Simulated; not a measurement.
# Hf2Si2Te, PBE: a self-consistent calculation at fixed positions

Program: an electronic-structure code (development build), plane waves with its own PAW datasets. The cell is a crystal's, with a point defect. It was generated, and needn't be a real material.

## Input

Lengths are in Å, energies in eV and positions fractional. Keys for the starting density, mixing and convergence are left out.

```yaml
crystal:
  lattice:
    - [3.738811, 0.017211, -0.00383]
    - [0.017211, 3.72699, -0.046609]
    - [-0.010153, -0.123572, 9.76206]
  atoms:
    - { symbol: Hf, position: [0.058091, 0.5121, 0.203662] }
    - { symbol: Hf, position: [0.546549, 0.051713, 0.798097] }
    - { symbol: Si, position: [0.94874, 0.989505, 0.024723] }
    - { symbol: Si, position: [0.474655, 0.465829, 0.009568] }
    - { symbol: Te, position: [0.484441, 0.991116, 0.366205] }
kpoints:
  mp_grid: { grid: [5, 5, 2], shift: [0.5, 0.5, 0.0] }
magnetization:
  spin_polarized: false
scf:
  occupations: { method: fermi_dirac }
  lower_state_search: "off"
hamiltonian:
  pseudopotentials: { kind: paw }
  xc: pbe
basis:
  ecutwfc: 420
```

## Result

- Free energy: -39693.9276 eV per cell, -7938.7855 eV per atom (its zero depends on the PAW datasets)
- Energy extrapolated to zero smearing: -39693.8594 eV per cell
- Valence electrons: 76
- k-points at the start of the run: 26
- Spin: not polarised

Electrons near each atom are the smooth valence density's integral over a sphere (radii in Å: Hf 1.40, Si 1.40, Te 1.40). The spheres may overlap, only waves up to 11 Å⁻¹ are summed, and the values aren't ionic charges.

| Atom | Electrons |
|---|---|
| Hf 1 | 24.14 |
| Hf 2 | 23.77 |
| Si 3 | 3.58 |
| Si 4 | 3.65 |
| Te 5 | 14.14 |

Long-wave Fourier components of the smooth valence density, as its integral over the cell times exp(-iG·r), in electrons:

| h k l | d, Å | Re | Im |
|---|---|---|---|
| 0 0 1 | 9.760 | 11.6 | -12.1 |
| 0 0 2 | 4.880 | -32.6 | 12.1 |
| 1 0 0 | 3.739 | -11.4 | -2.24 |
| 0 1 0 | 3.726 | 9.95 | -4.39 |
| 0 1 -1 | 3.510 | -14.8 | -29.3 |
| 1 0 -1 | 3.494 | 19.1 | 27.1 |
| 1 0 1 | 3.489 | -5.82 | -25.8 |
| 0 1 1 | 3.452 | 0.47 | 24.9 |
| 0 0 3 | 3.253 | -18.1 | -6.04 |
| 0 1 -2 | 2.998 | -3.50 | -25.0 |
| 1 0 -2 | 2.970 | 6.31 | 29.2 |
| 1 0 2 | 2.965 | -4.34 | -26.4 |
| 0 1 2 | 2.926 | 3.30 | 30.7 |
| 1 1 0 | 2.651 | -34.2 | 15.4 |

This state isn't known to be the ground state.
